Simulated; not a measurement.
# Pb4Rh2, PBE: a self-consistent calculation at fixed positions

Program: an electronic-structure code (development build), plane waves with its own PAW datasets. The cell is a crystal's, with a point defect. It was generated, and needn't be a real material.

## Input

Lengths are in Å, energies in eV and positions fractional. Keys for the starting density, mixing and convergence are left out.

```yaml
crystal:
  lattice:
    - [-3.464893, 3.436883, 2.800515]
    - [3.565428, -3.564281, 3.061401]
    - [3.223522, 3.32291, -2.946331]
  atoms:
    - { symbol: Pb, position: [0.204036, 0.219185, 0.951773] }
    - { symbol: Rh, position: [0.742058, 0.742578, 0.987943] }
    - { symbol: Pb, position: [0.669449, 0.183615, 0.838944] }
    - { symbol: Pb, position: [0.160627, 0.330581, 0.470596] }
    - { symbol: Pb, position: [0.327307, 0.805672, 0.181378] }
    - { symbol: Rh, position: [0.7762, 0.641646, 0.482213] }
kpoints:
  mp_grid: { grid: [4, 4, 4], shift: [0.5, 0.0, 0.0] }
magnetization:
  spin_polarized: false
scf:
  occupations: { method: gaussian, width: 0.0411 }
  lower_state_search: "off"
hamiltonian:
  pseudopotentials: { kind: paw }
  xc: pbe
basis:
  ecutwfc: 420
```

## Result

- Free energy: -60428.5924 eV per cell, -10071.4321 eV per atom (its zero depends on the PAW datasets)
- Energy extrapolated to zero smearing: -60428.5912 eV per cell
- Valence electrons: 90
- k-points at the start of the run: 32
- Spin: not polarised

Electrons near each atom are the smooth valence density's integral over a sphere (radii in Å: Pb 1.40, Rh 1.40). The spheres may overlap, only waves up to 11 Å⁻¹ are summed, and the values aren't ionic charges.

| Atom | Electrons |
|---|---|
| Pb 1 | 12.33 |
| Rh 2 | 16.22 |
| Pb 3 | 12.12 |
| Pb 4 | 12.12 |
| Pb 5 | 12.06 |
| Rh 6 | 16.04 |

Long-wave Fourier components of the smooth valence density, as its integral over the cell times exp(-iG·r), in electrons:

| h k l | d, Å | Re | Im |
|---|---|---|---|
| 1 -1 0 | 4.955 | 18.2 | 0.35 |
| 0 0 1 | 4.619 | 9.57 | 0.06 |
| 0 1 -1 | 4.515 | 0.21 | -1.40 |
| 0 1 0 | 4.501 | -4.61 | 5.67 |
| 1 0 -1 | 4.362 | 3.80 | 0.62 |
| 1 0 0 | 4.333 | 0.19 | 8.68 |
| 1 -1 -1 | 3.387 | -1.69 | 0.20 |
| 1 -1 1 | 3.371 | 1.87 | 4.63 |
| 1 1 -1 | 2.928 | 13.3 | 3.25 |
| 1 -2 0 | 2.807 | -20.5 | -3.45 |
| 1 -2 1 | 2.806 | 25.6 | -1.59 |
| 2 -1 -1 | 2.697 | -20.5 | -0.65 |
| 2 -1 0 | 2.686 | 24.2 | 8.99 |
| 0 1 -2 | 2.649 | -23.4 | 5.95 |

This state isn't known to be the ground state.
